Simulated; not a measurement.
# Tm2P6, a composed functional: a self-consistent calculation at fixed positions

Program: an electronic-structure code (development build), plane waves with its own PAW datasets. The cell is a known structure type with other elements put in, then strained and with its atoms displaced. It was generated, and needn't be a real material.

## Input

Lengths are in Å, energies in eV and positions fractional. Keys for the starting density, mixing and convergence are left out.

```yaml
crystal:
  lattice:
    - [3.524397, -0.091491, -0.052325]
    - [2.031952, -10.934599, 0.204109]
    - [0.05243, 0.078257, -3.580907]
  atoms:
    - { symbol: Tm, position: [0.168758, 0.653358, 0.74049] }
    - { symbol: Tm, position: [0.854045, 0.3317, 0.262067] }
    - { symbol: P, position: [0.300475, 0.419888, 0.761747] }
    - { symbol: P, position: [0.700384, 0.589376, 0.260376] }
    - { symbol: P, position: [0.423985, 0.145375, 0.277117] }
    - { symbol: P, position: [0.553616, 0.865417, 0.745232] }
    - { symbol: P, position: [0.06789, 0.857706, 0.243679] }
    - { symbol: P, position: [0.938281, 0.138899, 0.74922] }
kpoints:
  mp_grid: { grid: [5, 2, 5], shift: [0.0, 0.0, 0.0] }
magnetization:
  spin_polarized: false
scf:
  occupations: { method: fermi_dirac }
  lower_state_search: "off"
hamiltonian:
  pseudopotentials: { kind: paw }
  xc: { exchange: slater, correlation: lyp }
basis:
  ecutwfc: 420
```

## Result

- Free energy: -29455.3428 eV per cell, -3681.9178 eV per atom (its zero depends on the PAW datasets)
- Energy extrapolated to zero smearing: -29455.0459 eV per cell
- Valence electrons: 76
- k-points at the start of the run: 26
- Spin: not polarised

Electrons near each atom are the smooth valence density's integral over a sphere (radii in Å: Tm 1.40, P 1.39). The spheres may overlap, only waves up to 11 Å⁻¹ are summed, and the values aren't ionic charges.

| Atom | Electrons |
|---|---|
| Tm 1 | 21.36 |
| Tm 2 | 21.30 |
| P 3 | 4.58 |
| P 4 | 4.60 |
| P 5 | 4.52 |
| P 6 | 4.36 |
| P 7 | 4.37 |
| P 8 | 4.44 |

Long-wave Fourier components of the smooth valence density, as its integral over the cell times exp(-iG·r), in electrons:

| h k l | d, Å | Re | Im |
|---|---|---|---|
| 0 1 0 | 10.870 | -19.8 | -1.01 |
| 0 2 0 | 5.435 | -16.6 | -1.82 |
| 0 3 0 | 3.623 | 26.1 | 5.18 |
| 0 0 1 | 3.577 | -2.74 | 0.06 |
| 1 1 0 | 3.503 | 13.2 | -0.49 |
| 1 0 0 | 3.447 | 17.2 | -1.74 |
| 0 1 -1 | 3.443 | 27.3 | 1.74 |
| 0 1 1 | 3.354 | -25.0 | -0.81 |
| 1 2 0 | 3.232 | -29.8 | -0.90 |
| 1 -1 0 | 3.104 | -29.0 | 3.77 |
| 0 2 -1 | 3.050 | -24.2 | -2.79 |
| 0 2 1 | 2.929 | 25.8 | 3.49 |
| 1 3 0 | 2.808 | 16.3 | 1.55 |
| 0 4 0 | 2.717 | -24.2 | -3.02 |

This state isn't known to be the ground state.
